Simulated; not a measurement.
# NO4, r2SCAN: a self-consistent calculation at fixed positions

Program: an electronic-structure code (development build), plane waves with its own PAW datasets. The system is an isolated atom, molecule or cluster in a periodic box.

## Input

Lengths are in Å, energies in eV and positions fractional. Keys for the starting density, mixing and convergence are left out.

```yaml
crystal:
  lattice:
    - [13.167715, 0.0, 0.0]
    - [0.0, 13.167715, 0.0]
    - [0.0, 0.0, 13.167715]
  atoms:
    - { symbol: "N", position: [0.5, 0.5, 0.5] }
    - { symbol: O, position: [0.549340441, 0.549340441, 0.549340441] }
    - { symbol: O, position: [0.549340441, 0.450659559, 0.450659559] }
    - { symbol: O, position: [0.450659559, 0.549340441, 0.450659559] }
    - { symbol: O, position: [0.450659559, 0.450659559, 0.549340441] }
kpoints:
  mp_grid: { grid: [1, 1, 1], shift: [0.0, 0.0, 0.0] }
magnetization:
  spin_polarized: true
scf:
  occupations: { method: gaussian, width: 0.0312 }
hamiltonian:
  pseudopotentials: { kind: paw }
  xc: r2scan
basis:
  ecutwfc: 500
```

## Result

- Free energy: -2638.1417 eV per cell, -527.6283 eV per atom (its zero depends on the PAW datasets)
- Energy extrapolated to zero smearing: -2638.1417 eV per cell
- Valence electrons: 29
- k-points at the start of the run: 1
- Spin: collinear
- Total spin moment of the cell: about 3.0 μB

Electrons near each atom are the smooth valence density's integral over a sphere (radii in Å: N 1.02, O 0.95). The spheres may overlap, only waves up to 11 Å⁻¹ are summed, and the values aren't ionic charges. The spin moments are the program's own, from other spheres that don't overlap.

| Atom | Electrons | Spin moment, μB |
|---|---|---|
| N 1 | 9.91 | -0.03 |
| O 2 | 6.24 | 0.41 |
| O 3 | 6.24 | 0.41 |
| O 4 | 6.24 | 0.41 |
| O 5 | 6.24 | 0.41 |

Long-wave Fourier components of the smooth valence density, as its integral over the cell times exp(-iG·r), in electrons:

| h k l | d, Å | Re | Im |
|---|---|---|---|
| 0 0 1 | 13.168 | -27.3 | 0.00 |
| 0 1 0 | 13.168 | -27.3 | 0.00 |
| 1 0 0 | 13.168 | -27.3 | 0.00 |
| 0 1 1 | 9.311 | 25.7 | 0.00 |
| 0 1 -1 | 9.311 | 25.7 | 0.00 |
| 1 0 1 | 9.311 | 25.7 | 0.00 |
| 1 0 -1 | 9.311 | 25.7 | 0.00 |
| 1 1 0 | 9.311 | 25.7 | 0.00 |
| 1 -1 0 | 9.311 | 25.7 | 0.00 |
| 1 1 1 | 7.602 | -24.1 | -0.66 |
| 1 1 -1 | 7.602 | -24.1 | 0.66 |
| 1 -1 1 | 7.602 | -24.1 | 0.66 |
| 1 -1 -1 | 7.602 | -24.1 | -0.66 |
| 0 0 2 | 6.584 | 22.5 | 0.00 |

This state isn't known to be the ground state.
